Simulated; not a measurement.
# Nd2NO3Al, PBE: a self-consistent calculation at fixed positions

Program: an electronic-structure code (development build), plane waves with its own PAW datasets. The cell is a slab in vacuum. It was generated, and needn't be a real material.

## Input

Lengths are in Å, energies in eV and positions fractional. Keys for the starting density, mixing and convergence are left out.

```yaml
crystal:
  lattice:
    - [3.694543, 0.0, 0.0]
    - [1.837315, 6.568444, 0.0]
    - [0.0, 0.0, 19.84949678]
  atoms:
    - { symbol: Nd, position: [0.546482, 0.842206, 0.57177756], spin: 3.0 }
    - { symbol: "N", position: [0.179683, 0.720666, 0.48243284], spin: 0.0 }
    - { symbol: O, position: [0.940002, 0.117619, 0.54105167], spin: 0.0 }
    - { symbol: O, position: [0.47382, 0.019107, 0.45928225], spin: 0.0 }
    - { symbol: Al, position: [0.971085, 0.045624, 0.45230255], spin: 0.0 }
    - { symbol: O, position: [0.840093, 0.364261, 0.42822244], spin: 0.0 }
    - { symbol: Nd, position: [0.309479, 0.354703, 0.51887631], spin: 3.0 }
kpoints:
  mp_grid: { grid: [5, 3, 1], shift: [0.5, 0.0, 0.0] }
magnetization:
  spin_polarized: true
scf:
  occupations: { method: fermi_dirac }
hamiltonian:
  pseudopotentials: { kind: paw }
  xc: pbe
efield:
  axis: 3
  dipole_correction: true
basis:
  ecutwfc: 420
```

## Result

- Free energy: -17288.4790 eV per cell, -2469.7827 eV per atom (its zero depends on the PAW datasets)
- Energy extrapolated to zero smearing: -17288.3435 eV per cell
- Valence electrons: 54
- k-points at the start of the run: 8
- Spin: collinear
- Total spin moment of the cell: about 6.0 μB

Electrons near each atom are the smooth valence density's integral over a sphere (radii in Å: Nd 1.40, N 1.02, O 0.95, Al 1.40). The spheres may overlap, only waves up to 11 Å⁻¹ are summed, and the values aren't ionic charges. The spin moments are the program's own, from other spheres that don't overlap.

| Atom | Electrons | Spin moment, μB |
|---|---|---|
| Nd 1 | 11.55 | 3.26 |
| N 2 | 4.51 | -0.63 |
| O 3 | 5.72 | -0.05 |
| O 4 | 5.75 | -0.08 |
| Al 5 | 3.22 | 0.00 |
| O 6 | 5.45 | -0.23 |
| Nd 7 | 11.54 | 2.93 |

Long-wave Fourier components of the smooth valence density, as its integral over the cell times exp(-iG·r), in electrons:

| h k l | d, Å | Re | Im |
|---|---|---|---|
| 0 0 1 | 19.849 | -50.5 | 3.45 |
| 0 0 2 | 9.925 | 41.2 | -5.79 |
| 0 0 3 | 6.617 | -28.7 | 6.56 |
| 0 1 0 | 6.568 | 6.24 | -4.29 |
| 0 1 1 | 6.236 | -9.44 | 7.37 |
| 0 1 -1 | 6.236 | -1.88 | 1.71 |
| 0 1 2 | 5.478 | 10.1 | -9.86 |
| 0 1 -2 | 5.478 | -2.06 | -0.36 |
| 0 0 4 | 4.962 | 15.8 | -6.00 |
| 0 1 3 | 4.662 | -7.93 | 10.7 |
| 0 1 -3 | 4.662 | 4.32 | 0.39 |
| 0 0 5 | 3.970 | -5.06 | 4.67 |
| 0 1 4 | 3.959 | 3.33 | -9.47 |
| 0 1 -4 | 3.959 | -4.43 | -1.50 |

This state isn't known to be the ground state. An open f shell has many self-consistent states, and a run often ends in a higher one.
